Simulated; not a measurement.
# As2Al2O9Rb2, r2SCAN: a self-consistent calculation at fixed positions

Program: an electronic-structure code (development build), plane waves with its own PAW datasets. The cell is a slab in vacuum. It was generated, and needn't be a real material.

## Input

Lengths are in Å, energies in eV and positions fractional. Keys for the starting density, mixing and convergence are left out.

```yaml
crystal:
  lattice:
    - [5.107722, 0.0, 0.0]
    - [-2.471049, -7.982692, 0.0]
    - [0.0, 0.0, 22.46359511]
  atoms:
    - { symbol: As, position: [0.664754, 0.137208, 0.61526341] }
    - { symbol: As, position: [0.773612, 0.693165, 0.38897704] }
    - { symbol: Al, position: [0.269216, 0.333558, 0.56985665] }
    - { symbol: Al, position: [0.194999, 0.476269, 0.43157171] }
    - { symbol: O, position: [0.037194, 0.157018, 0.59052981] }
    - { symbol: O, position: [0.449884, 0.67615, 0.40841439] }
    - { symbol: O, position: [0.4309, 0.964929, 0.58640285] }
    - { symbol: O, position: [0.990654, 0.834219, 0.42023724] }
    - { symbol: O, position: [0.645701, 0.306118, 0.5790075] }
    - { symbol: O, position: [0.819139, 0.504398, 0.42680297] }
    - { symbol: O, position: [0.295735, 0.49567, 0.62160999] }
    - { symbol: O, position: [0.166895, 0.312562, 0.37839001] }
    - { symbol: O, position: [0.195321, 0.380667, 0.5018279] }
    - { symbol: Rb, position: [0.915889, 0.734003, 0.55970477] }
    - { symbol: Rb, position: [0.563261, 0.113897, 0.44753561] }
kpoints:
  mp_grid: { grid: [4, 3, 1], shift: [0.0, 0.0, 0.0] }
magnetization:
  spin_polarized: false
scf:
  occupations: { method: fermi_dirac }
  lower_state_search: "off"
hamiltonian:
  pseudopotentials: { kind: paw }
  xc: r2scan
efield:
  axis: 3
  dipole_correction: true
basis:
  ecutwfc: 500
```

## Result

- Free energy: -22480.5327 eV per cell, -1498.7022 eV per atom (its zero depends on the PAW datasets)
- Energy extrapolated to zero smearing: -22480.2382 eV per cell
- Valence electrons: 108
- k-points at the start of the run: 7
- Spin: not polarised

Electrons near each atom are the smooth valence density's integral over a sphere (radii in Å: As 1.40, Al 1.40, O 0.95, Rb 1.40). The spheres may overlap, only waves up to 11 Å⁻¹ are summed, and the values aren't ionic charges.

| Atom | Electrons |
|---|---|
| As 1 | 15.43 |
| As 2 | 16.26 |
| Al 3 | 4.65 |
| Al 4 | 3.46 |
| O 5 | 5.75 |
| O 6 | 5.84 |
| O 7 | 5.66 |
| O 8 | 5.90 |
| O 9 | 5.80 |
| O 10 | 5.64 |
| O 11 | 5.50 |
| O 12 | 5.49 |
| O 13 | 5.83 |
| Rb 14 | 7.43 |
| Rb 15 | 7.43 |

Long-wave Fourier components of the smooth valence density, as its integral over the cell times exp(-iG·r), in electrons:

| h k l | d, Å | Re | Im |
|---|---|---|---|
| 0 0 1 | 22.464 | -89.9 | 1.16 |
| 0 0 2 | 11.232 | 44.3 | -1.36 |
| 0 1 0 | 7.983 | -5.21 | -5.59 |
| 0 1 1 | 7.522 | 21.8 | 15.5 |
| 0 1 -1 | 7.522 | -13.1 | -6.32 |
| 0 0 3 | 7.488 | 8.01 | 0.29 |
| 0 1 2 | 6.507 | -29.4 | -19.4 |
| 0 1 -2 | 6.507 | 24.6 | 14.5 |
| 0 0 4 | 5.616 | -45.3 | 1.47 |
| 0 1 3 | 5.461 | 25.5 | 16.6 |
| 0 1 -3 | 5.461 | -23.6 | -14.6 |
| 1 0 0 | 4.879 | -1.73 | 14.5 |
| 1 -1 0 | 4.850 | 0.96 | -1.13 |
| 1 0 1 | 4.768 | 2.97 | -18.3 |

This state isn't known to be the ground state.
